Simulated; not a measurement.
# Mg4Ni4Ge4, r2SCAN: a self-consistent calculation at fixed positions

Program: an electronic-structure code (development build), plane waves with its own PAW datasets. The cell is a slab in vacuum. It was generated, and needn't be a real material.

## Input

Lengths are in Å, energies in eV and positions fractional. Keys for the starting density, mixing and convergence are left out.

```yaml
crystal:
  lattice:
    - [6.821709, 0.0, 0.0]
    - [0.024107, 7.511674, 0.0]
    - [0.0, 0.0, 19.91416211]
  atoms:
    - { symbol: Mg, position: [0.333806, 0.841264, 0.51214734] }
    - { symbol: Mg, position: [0.815922, 0.331928, 0.51575292] }
    - { symbol: Mg, position: [0.199504, 0.506464, 0.42683192] }
    - { symbol: Mg, position: [0.688181, 0.981207, 0.42864949] }
    - { symbol: Ni, position: [0.564176, 0.08162, 0.57316808] }
    - { symbol: Ni, position: [0.025219, 0.097415, 0.44732529] }
    - { symbol: Ni, position: [0.944714, 0.738939, 0.48698422] }
    - { symbol: Ni, position: [0.416125, 0.43845, 0.53574616] }
    - { symbol: Ge, position: [0.900097, 0.003107, 0.54920895] }
    - { symbol: Ge, position: [0.407807, 0.18598, 0.47636323] }
    - { symbol: Ge, position: [0.594999, 0.648524, 0.46491455] }
    - { symbol: Ge, position: [0.097942, 0.547844, 0.55964458] }
kpoints:
  mp_grid: { grid: [3, 3, 1], shift: [0.0, 0.0, 0.0] }
magnetization:
  spin_polarized: false
scf:
  occupations: { method: fermi_dirac }
  lower_state_search: "off"
hamiltonian:
  pseudopotentials: { kind: paw }
  xc: r2scan
efield:
  axis: 3
  dipole_correction: true
basis:
  ecutwfc: 500
```

## Result

- Free energy: -48292.1045 eV per cell, -4024.3420 eV per atom (its zero depends on the PAW datasets)
- Energy extrapolated to zero smearing: -48291.9968 eV per cell
- Valence electrons: 168
- k-points at the start of the run: 5
- Spin: not polarised

Electrons near each atom are the smooth valence density's integral over a sphere (radii in Å: Mg 1.40, Ni 1.38, Ge 1.40). The spheres may overlap, only waves up to 11 Å⁻¹ are summed, and the values aren't ionic charges.

| Atom | Electrons |
|---|---|
| Mg 1 | 8.98 |
| Mg 2 | 8.93 |
| Mg 3 | 8.80 |
| Mg 4 | 8.99 |
| Ni 5 | 17.41 |
| Ni 6 | 17.42 |
| Ni 7 | 17.64 |
| Ni 8 | 17.65 |
| Ge 9 | 12.98 |
| Ge 10 | 13.08 |
| Ge 11 | 12.93 |
| Ge 12 | 12.92 |

Long-wave Fourier components of the smooth valence density, as the integral over the cell of the density times exp(-iG·r), in electrons:

| h k l | d, Å | Re | Im |
|---|---|---|---|
| 0 0 1 | 19.914 | -159 | 1.97 |
| 0 0 2 | 9.957 | 134 | -3.48 |
| 0 1 0 | 7.512 | 10.2 | -4.33 |
| 0 1 1 | 7.028 | -5.33 | 2.27 |
| 0 1 -1 | 7.028 | -12.1 | 4.36 |
| 1 0 0 | 6.822 | 0.47 | 1.88 |
| 0 0 3 | 6.638 | -98.4 | 4.16 |
| 1 0 1 | 6.454 | -1.49 | -7.29 |
| 1 0 -1 | 6.454 | 0.15 | 4.09 |
| 0 1 2 | 5.997 | -1.55 | 2.07 |
| 0 1 -2 | 5.997 | 10.7 | -3.06 |
| 1 0 2 | 5.628 | 2.36 | 11.0 |
| 1 0 -2 | 5.628 | -0.03 | -9.35 |
| 1 1 0 | 5.058 | 0.68 | 41.3 |

This state isn't known to be the ground state. Spin polarisation was switched off, and a magnetic state may lie much lower.
